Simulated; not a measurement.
# Co2O4, r2SCAN: a self-consistent calculation at fixed positions

Program: an electronic-structure code (development build), plane waves with its own PAW datasets. The cell is a known structure type with other elements put in, at an estimated volume. It was generated, and needn't be a real material.

## Input

Lengths are in Å, energies in eV and positions fractional. Keys for the starting density, mixing and convergence are left out.

```yaml
crystal:
  lattice:
    - [4.41545204, 0.0, 0.0]
    - [0.0, 4.41545204, 0.0]
    - [0.0, 0.0, 2.9025048]
  atoms:
    - { symbol: Co, position: [0.0, 0.0, 0.0], spin: 5.0 }
    - { symbol: Co, position: [0.5, 0.5, 0.5], spin: 5.0 }
    - { symbol: O, position: [0.304, 0.304, 0.0] }
    - { symbol: O, position: [0.696, 0.696, 0.0] }
    - { symbol: O, position: [0.804, 0.196, 0.5] }
    - { symbol: O, position: [0.196, 0.804, 0.5] }
kpoints:
  mp_grid: { grid: [4, 4, 6], shift: [0.5, 0.5, 0.5] }
magnetization:
  spin_polarized: true
scf:
  occupations: { method: fermi_dirac }
hamiltonian:
  pseudopotentials: { kind: paw }
  xc: r2scan
basis:
  ecutwfc: 500
```

## Result

- Free energy: -12533.3467 eV per cell, -2088.8911 eV per atom (its zero depends on the PAW datasets)
- Energy extrapolated to zero smearing: -12533.3146 eV per cell
- Valence electrons: 58
- k-points at the start of the run: 9
- Spin: collinear
- Total spin moment of the cell: about 2.1 μB

Electrons near each atom are the smooth valence density's integral over a sphere (radii in Å: Co 1.39, O 0.95). The spheres may overlap, only waves up to 11 Å⁻¹ are summed, and the values aren't ionic charges. The spin moments are the program's own, from other spheres that don't overlap.

| Atom | Electrons | Spin moment, μB |
|---|---|---|
| Co 1 | 17.78 | 0.57 |
| Co 2 | 17.78 | 0.57 |
| O 3 | 5.63 | 0.21 |
| O 4 | 5.63 | 0.21 |
| O 5 | 5.63 | 0.21 |
| O 6 | 5.63 | 0.21 |

Long-wave Fourier components of the smooth valence density, as the integral over the cell of the density times exp(-iG·r), in electrons:

| h k l | d, Å | Re | Im |
|---|---|---|---|
| 1 1 0 | 3.122 | 27.1 | 0.00 |
| 1 -1 0 | 3.122 | 27.1 | 0.00 |
| 0 1 1 | 2.425 | 16.9 | 0.00 |
| 0 1 -1 | 2.425 | 16.9 | 0.00 |
| 1 0 1 | 2.425 | 16.9 | 0.00 |
| 1 0 -1 | 2.425 | 16.9 | 0.00 |
| 0 2 0 | 2.208 | 10.1 | 0.00 |
| 2 0 0 | 2.208 | 10.1 | 0.00 |
| 1 1 1 | 2.126 | -11.5 | 0.00 |
| 1 1 -1 | 2.126 | -11.5 | 0.00 |
| 1 -1 1 | 2.126 | 11.5 | 0.00 |
| 1 -1 -1 | 2.126 | 11.5 | 0.00 |
| 1 2 0 | 1.975 | 6.99 | 0.00 |
| 1 -2 0 | 1.975 | -6.99 | 0.00 |

This state isn't known to be the ground state.
